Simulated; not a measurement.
# H8Ir2I4, a composed functional: a self-consistent calculation at fixed positions

Program: an electronic-structure code (development build), plane waves with its own PAW datasets. The cell is a slab in vacuum. It was generated, and needn't be a real material.

## Input

Lengths are in Å, energies in eV and positions fractional. Keys for the starting density, mixing and convergence are left out.

```yaml
crystal:
  lattice:
    - [5.599719, 0.0, 0.0]
    - [0.006347, -5.725159, 0.0]
    - [0.0, 0.0, 17.622366]
  atoms:
    - { symbol: H, position: [0.31488, 0.337316, 0.415213] }
    - { symbol: H, position: [0.767998, 0.820851, 0.406851] }
    - { symbol: Ir, position: [0.017321, 0.036496, 0.172466] }
    - { symbol: H, position: [0.268235, 0.270247, 0.126466] }
    - { symbol: H, position: [0.775344, 0.793838, 0.233497] }
    - { symbol: H, position: [0.458724, 0.479753, 0.316383] }
    - { symbol: H, position: [0.577279, 0.58858, 0.048791] }
    - { symbol: H, position: [0.808549, 0.256149, 0.179494] }
    - { symbol: H, position: [0.241456, 0.798588, 0.174859] }
    - { symbol: Ir, position: [0.543229, 0.569627, 0.40778] }
    - { symbol: I, position: [0.020472, 0.58871, 0.066916] }
    - { symbol: I, position: [0.463911, 0.032329, 0.291643] }
    - { symbol: I, position: [0.998334, 0.476362, 0.289521] }
    - { symbol: I, position: [0.58242, 0.047982, 0.062425] }
kpoints:
  mp_grid: { grid: [3, 3, 1], shift: [0.5, 0.0, 0.0] }
magnetization:
  spin_polarized: false
scf:
  occupations: { method: cold, width: 0.1357 }
  lower_state_search: "off"
hamiltonian:
  pseudopotentials: { kind: paw }
  xc: { exchange: { rpbe: 0.57, slater: 0.43 }, correlation: pbe }
basis:
  ecutwfc: 420
```

## Result

- Free energy: -53381.7299 eV per cell, -3812.9807 eV per atom (its zero depends on the PAW datasets)
- Energy extrapolated to zero smearing: -53381.7369 eV per cell
- Valence electrons: 110
- k-points at the start of the run: 5
- Spin: not polarised

Electrons near each atom are the smooth valence density's integral over a sphere (radii in Å: H 0.66, Ir 1.40, I 1.40). The spheres may overlap, only waves up to 11 Å⁻¹ are summed, and the values aren't ionic charges.

| Atom | Electrons |
|---|---|
| H 1 | 0.57 |
| H 2 | 0.54 |
| Ir 3 | 15.63 |
| H 4 | 0.47 |
| H 5 | 0.45 |
| H 6 | 0.57 |
| H 7 | 0.41 |
| H 8 | 0.59 |
| H 9 | 0.53 |
| Ir 10 | 15.59 |
| I 11 | 14.90 |
| I 12 | 14.85 |
| I 13 | 14.85 |
| I 14 | 14.90 |

Long-wave Fourier components of the smooth valence density, as its integral over the cell times exp(-iG·r), in electrons:

| h k l | d, Å | Re | Im |
|---|---|---|---|
| 0 0 1 | 17.622 | 16.6 | -75.1 |
| 0 0 2 | 8.811 | -9.53 | -6.80 |
| 0 0 3 | 5.874 | 16.9 | -20.8 |
| 0 1 0 | 5.725 | 1.13 | 1.43 |
| 1 0 0 | 5.600 | 1.20 | 4.62 |
| 0 1 1 | 5.445 | 15.8 | -6.97 |
| 0 1 -1 | 5.445 | 21.1 | 2.27 |
| 1 0 1 | 5.337 | 19.4 | -4.06 |
| 1 0 -1 | 5.337 | 19.5 | 7.27 |
| 0 1 2 | 4.801 | -14.4 | -13.3 |
| 0 1 -2 | 4.801 | -7.47 | 32.6 |
| 1 0 2 | 4.726 | -13.1 | -17.6 |
| 1 0 -2 | 4.726 | -12.9 | 33.3 |
| 0 0 4 | 4.406 | -2.96 | -24.6 |

This state isn't known to be the ground state.
